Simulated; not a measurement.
# Pb4S4Ba2, PBE: a self-consistent calculation at fixed positions

Program: an electronic-structure code (development build), plane waves with its own PAW datasets. The cell is a known structure type with other elements put in, then strained and with its atoms displaced. It was generated, and needn't be a real material.

## Input

Lengths are in Å, energies in eV and positions fractional. Keys for the starting density, mixing and convergence are left out.

```yaml
crystal:
  lattice:
    - [5.309909, -0.091944, -0.080561]
    - [-0.091944, 5.048321, -0.03548]
    - [-0.195119, -0.085932, 12.868013]
  atoms:
    - { symbol: Pb, position: [0.976451, 0.516442, 0.873523] }
    - { symbol: Pb, position: [0.525606, 0.008563, 0.13162] }
    - { symbol: S, position: [0.002925, 0.992467, 0.999206] }
    - { symbol: S, position: [0.501145, 0.501606, 0.996878] }
    - { symbol: S, position: [0.008897, 0.516167, 0.625661] }
    - { symbol: S, position: [0.502615, 0.006166, 0.369048] }
    - { symbol: Ba, position: [0.99621, 0.50011, 0.262839] }
    - { symbol: Ba, position: [0.499041, 0.015839, 0.756873] }
    - { symbol: Pb, position: [0.999681, 0.010187, 0.503915] }
    - { symbol: Pb, position: [0.498806, 0.498995, 0.500069] }
kpoints:
  mp_grid: { grid: [4, 4, 2], shift: [0.0, 0.0, 0.0] }
magnetization:
  spin_polarized: false
scf:
  occupations: { method: fermi_dirac }
  lower_state_search: "off"
hamiltonian:
  pseudopotentials: { kind: paw }
  xc: pbe
basis:
  ecutwfc: 420
```

## Result

- Free energy: -63136.7422 eV per cell, -6313.6742 eV per atom (its zero depends on the PAW datasets)
- Energy extrapolated to zero smearing: -63136.5978 eV per cell
- Valence electrons: 100
- k-points at the start of the run: 20
- Spin: not polarised

Electrons near each atom are the smooth valence density's integral over a sphere (radii in Å: Pb 1.40, S 1.32, Ba 1.40). The spheres may overlap, only waves up to 11 Å⁻¹ are summed, and the values aren't ionic charges.

| Atom | Electrons |
|---|---|
| Pb 1 | 11.87 |
| Pb 2 | 11.85 |
| S 3 | 5.09 |
| S 4 | 5.09 |
| S 5 | 5.11 |
| S 6 | 5.12 |
| Ba 7 | 7.29 |
| Ba 8 | 7.28 |
| Pb 9 | 11.90 |
| Pb 10 | 11.90 |

Long-wave Fourier components of the smooth valence density, as its integral over the cell times exp(-iG·r), in electrons:

| h k l | d, Å | Re | Im |
|---|---|---|---|
| 0 0 1 | 12.863 | -5.11 | 0.07 |
| 0 0 2 | 6.431 | 17.8 | 1.53 |
| 1 0 0 | 5.306 | -0.02 | 3.22 |
| 0 1 0 | 5.046 | 0.03 | -0.32 |
| 1 0 -1 | 4.959 | -1.17 | -7.27 |
| 1 0 1 | 4.852 | -0.05 | 12.0 |
| 0 1 -1 | 4.721 | 1.63 | 10.6 |
| 0 1 1 | 4.674 | -0.38 | -8.28 |
| 0 0 3 | 4.287 | -19.8 | 2.00 |
| 1 0 -2 | 4.156 | 1.08 | -11.4 |
| 1 0 2 | 4.032 | 0.72 | 10.5 |
| 0 1 -2 | 3.998 | 0.03 | 12.3 |
| 0 1 2 | 3.942 | -1.81 | -12.0 |
| 1 -1 0 | 3.723 | -8.96 | -1.75 |

This state isn't known to be the ground state.
